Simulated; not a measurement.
# Cr2N2Br2, PBE: a self-consistent calculation at fixed positions

Program: an electronic-structure code (development build), plane waves with its own PAW datasets. The cell is a known structure type with other elements put in, then strained and with its atoms displaced. It was generated, and needn't be a real material.

## Input

Lengths are in Å, energies in eV and positions fractional. Keys for the starting density, mixing and convergence are left out.

```yaml
crystal:
  lattice:
    - [3.886202, -0.039464, -0.010689]
    - [-0.033018, 3.351084, -0.013685]
    - [-0.023133, -0.035399, 8.493206]
  atoms:
    - { symbol: Cr, position: [0.241375, 0.229082, 0.087124] }
    - { symbol: Cr, position: [0.723013, 0.714052, 0.889344] }
    - { symbol: "N", position: [0.294275, 0.727142, 0.956651] }
    - { symbol: "N", position: [0.808243, 0.253842, 0.00345] }
    - { symbol: Br, position: [0.213537, 0.761846, 0.291461] }
    - { symbol: Br, position: [0.712359, 0.288603, 0.704386] }
kpoints:
  mp_grid: { grid: [5, 5, 2], shift: [0.5, 0.0, 0.5] }
magnetization:
  spin_polarized: false
scf:
  occupations: { method: fermi_dirac }
  lower_state_search: "off"
hamiltonian:
  pseudopotentials: { kind: paw }
  xc: pbe
basis:
  ecutwfc: 420
```

## Result

- Free energy: -13090.0226 eV per cell, -2181.6704 eV per atom (its zero depends on the PAW datasets)
- Energy extrapolated to zero smearing: -13089.8852 eV per cell
- Valence electrons: 52
- k-points at the start of the run: 25
- Spin: not polarised

Electrons near each atom are the smooth valence density's integral over a sphere (radii in Å: Cr 1.40, N 1.02, Br 1.40). The spheres may overlap, only waves up to 11 Å⁻¹ are summed, and the values aren't ionic charges.

| Atom | Electrons |
|---|---|
| Cr 1 | 14.06 |
| Cr 2 | 14.68 |
| N 3 | 4.94 |
| N 4 | 4.95 |
| Br 5 | 6.17 |
| Br 6 | 6.35 |

Long-wave Fourier components of the smooth valence density, as its integral over the cell times exp(-iG·r), in electrons:

| h k l | d, Å | Re | Im |
|---|---|---|---|
| 0 0 1 | 8.493 | 27.3 | 2.70 |
| 0 0 2 | 4.246 | 7.13 | 2.86 |
| 1 0 0 | 3.886 | -0.92 | -0.24 |
| 1 0 -1 | 3.541 | 17.1 | 2.35 |
| 1 0 1 | 3.526 | -18.0 | -4.41 |
| 0 1 0 | 3.350 | -2.15 | -0.08 |
| 0 1 -1 | 3.126 | 5.05 | 2.09 |
| 0 1 1 | 3.108 | -7.07 | -4.15 |
| 1 0 -2 | 2.875 | 12.8 | -0.17 |
| 1 0 2 | 2.859 | -12.1 | -4.06 |
| 0 0 3 | 2.831 | 4.06 | 1.16 |
| 0 1 -2 | 2.641 | 19.6 | -0.22 |
| 0 1 2 | 2.620 | -19.4 | -5.68 |
| 1 -1 0 | 2.563 | 7.49 | -0.41 |

This state isn't known to be the ground state.
